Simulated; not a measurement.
# LaPd3, r2SCAN: a self-consistent calculation at fixed positions

Program: an electronic-structure code (development build), plane waves with its own PAW datasets. The cell is a known structure type with other elements put in, then strained and with its atoms displaced. It was generated, and needn't be a real material.

## Input

Lengths are in Å, energies in eV and positions fractional. Keys for the starting density, mixing and convergence are left out.

```yaml
crystal:
  lattice:
    - [4.253607, -0.018436, -0.024758]
    - [-0.018436, 4.218619, -0.053147]
    - [-0.024758, -0.053147, 4.2041]
  atoms:
    - { symbol: La, position: [0.997438, 0.990381, 0.95525] }
    - { symbol: Pd, position: [0.01427, 0.490917, 0.552526] }
    - { symbol: Pd, position: [0.553816, 0.035188, 0.462017] }
    - { symbol: Pd, position: [0.524797, 0.48241, 0.998763] }
kpoints:
  mp_grid: { grid: [4, 4, 4], shift: [0.0, 0.0, 0.0] }
magnetization:
  spin_polarized: false
scf:
  occupations: { method: fermi_dirac }
  lower_state_search: "off"
hamiltonian:
  pseudopotentials: { kind: paw }
  xc: r2scan
basis:
  ecutwfc: 500
```

## Result

- Free energy: -27224.6683 eV per cell, -6806.1671 eV per atom (its zero depends on the PAW datasets)
- Energy extrapolated to zero smearing: -27224.6505 eV per cell
- Valence electrons: 65
- k-points at the start of the run: 36
- Spin: not polarised

Electrons near each atom are the smooth valence density's integral over a sphere (radii in Å: La 1.40, Pd 1.40). The spheres may overlap, only waves up to 11 Å⁻¹ are summed, and the values aren't ionic charges.

| Atom | Electrons |
|---|---|
| La 1 | 8.43 |
| Pd 2 | 17.39 |
| Pd 3 | 17.35 |
| Pd 4 | 17.34 |

Long-wave Fourier components of the smooth valence density, as its integral over the cell times exp(-iG·r), in electrons:

| h k l | d, Å | Re | Im |
|---|---|---|---|
| 1 0 0 | 4.253 | -7.13 | 5.86 |
| 0 1 0 | 4.218 | -8.31 | -5.17 |
| 0 0 1 | 4.203 | -7.11 | 3.14 |
| 0 1 -1 | 3.015 | -7.40 | 7.56 |
| 1 -1 0 | 3.008 | -7.90 | -0.15 |
| 1 0 -1 | 3.007 | -9.23 | -8.37 |
| 1 1 0 | 2.982 | -5.91 | 6.35 |
| 1 0 1 | 2.972 | -6.74 | 6.48 |
| 0 1 1 | 2.940 | -8.21 | -3.41 |
| 1 1 -1 | 2.462 | 28.3 | -5.14 |
| 1 -1 1 | 2.458 | 30.1 | -5.17 |
| 1 -1 -1 | 2.435 | 30.1 | -5.02 |
| 1 1 1 | 2.402 | 29.5 | -5.84 |
| 2 0 0 | 2.127 | 23.8 | -8.96 |

This state isn't known to be the ground state.
